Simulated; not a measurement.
# BiO8Cr2Rh, RPBE: a self-consistent calculation at fixed positions

Program: an electronic-structure code (development build), plane waves with its own PAW datasets. The cell is a known structure type with other elements put in, at an estimated volume. It was generated, and needn't be a real material.

## Input

Lengths are in Å, energies in eV and positions fractional. Keys for the starting density, mixing and convergence are left out.

```yaml
crystal:
  lattice:
    - [0.0, 4.977299, 0.0]
    - [4.977299, 0.0, 0.0]
    - [2.48865, 2.48865, -5.804006]
  atoms:
    - { symbol: Bi, position: [0.5, 0.5, 0.0] }
    - { symbol: O, position: [0.2014, 0.3248, 0.8494] }
    - { symbol: O, position: [0.6752, 0.0508, 0.1506] }
    - { symbol: O, position: [0.9492, 0.8258, 0.8494] }
    - { symbol: O, position: [0.1742, 0.7986, 0.1506] }
    - { symbol: Cr, position: [0.0, 0.0, 0.0] }
    - { symbol: O, position: [0.7886, 0.4021, 0.6616] }
    - { symbol: O, position: [0.5979, 0.4502, 0.3384] }
    - { symbol: O, position: [0.5498, 0.9363, 0.6616] }
    - { symbol: O, position: [0.0637, 0.2114, 0.3384] }
    - { symbol: Rh, position: [0.25, 0.75, 0.5] }
    - { symbol: Cr, position: [0.75, 0.25, 0.5] }
kpoints:
  mp_grid: { grid: [4, 4, 3], shift: [0.0, 0.0, 0.0] }
magnetization:
  spin_polarized: false
scf:
  occupations: { method: tetrahedron }
  lower_state_search: "off"
hamiltonian:
  pseudopotentials: { kind: paw }
  xc: rpbe
basis:
  ecutwfc: 420
```

## Result

- Free energy: -30134.9564 eV per cell, -2511.2464 eV per atom (its zero depends on the PAW datasets)
- Valence electrons: 108
- k-points at the start of the run: 26
- Spin: not polarised

Electrons near each atom are the smooth valence density's integral over a sphere (radii in Å: Bi 1.40, O 0.95, Cr 1.40, Rh 1.40). The spheres may overlap, only waves up to 11 Å⁻¹ are summed, and the values aren't ionic charges.

| Atom | Electrons |
|---|---|
| Bi 1 | 12.52 |
| O 2 | 5.73 |
| O 3 | 5.73 |
| O 4 | 5.73 |
| O 5 | 5.73 |
| Cr 6 | 16.94 |
| O 7 | 5.77 |
| O 8 | 5.77 |
| O 9 | 5.77 |
| O 10 | 5.77 |
| Rh 11 | 15.61 |
| Cr 12 | 17.57 |

Long-wave Fourier components of the smooth valence density, as its integral over the cell times exp(-iG·r), in electrons:

| h k l | d, Å | Re | Im |
|---|---|---|---|
| 0 0 1 | 5.804 | -1.44 | 0.00 |
| 0 1 1 | 4.574 | 4.00 | 2.10 |
| 1 0 1 | 4.574 | 4.00 | -2.10 |
| 0 1 0 | 4.574 | 4.00 | -2.10 |
| 1 0 0 | 4.574 | 4.00 | 2.10 |
| 1 1 1 | 3.519 | -4.39 | 0.00 |
| 1 -1 0 | 3.519 | -4.39 | 0.00 |
| 0 1 2 | 3.055 | 7.94 | -5.03 |
| 1 0 2 | 3.055 | 7.94 | 5.03 |
| 0 1 -1 | 3.055 | 7.94 | 5.03 |
| 1 0 -1 | 3.055 | 7.94 | -5.03 |
| 1 1 0 | 3.009 | 37.7 | 0.04 |
| 1 1 2 | 3.009 | 37.7 | -0.04 |
| 1 -1 1 | 3.009 | 37.7 | 0.04 |

This state isn't known to be the ground state.
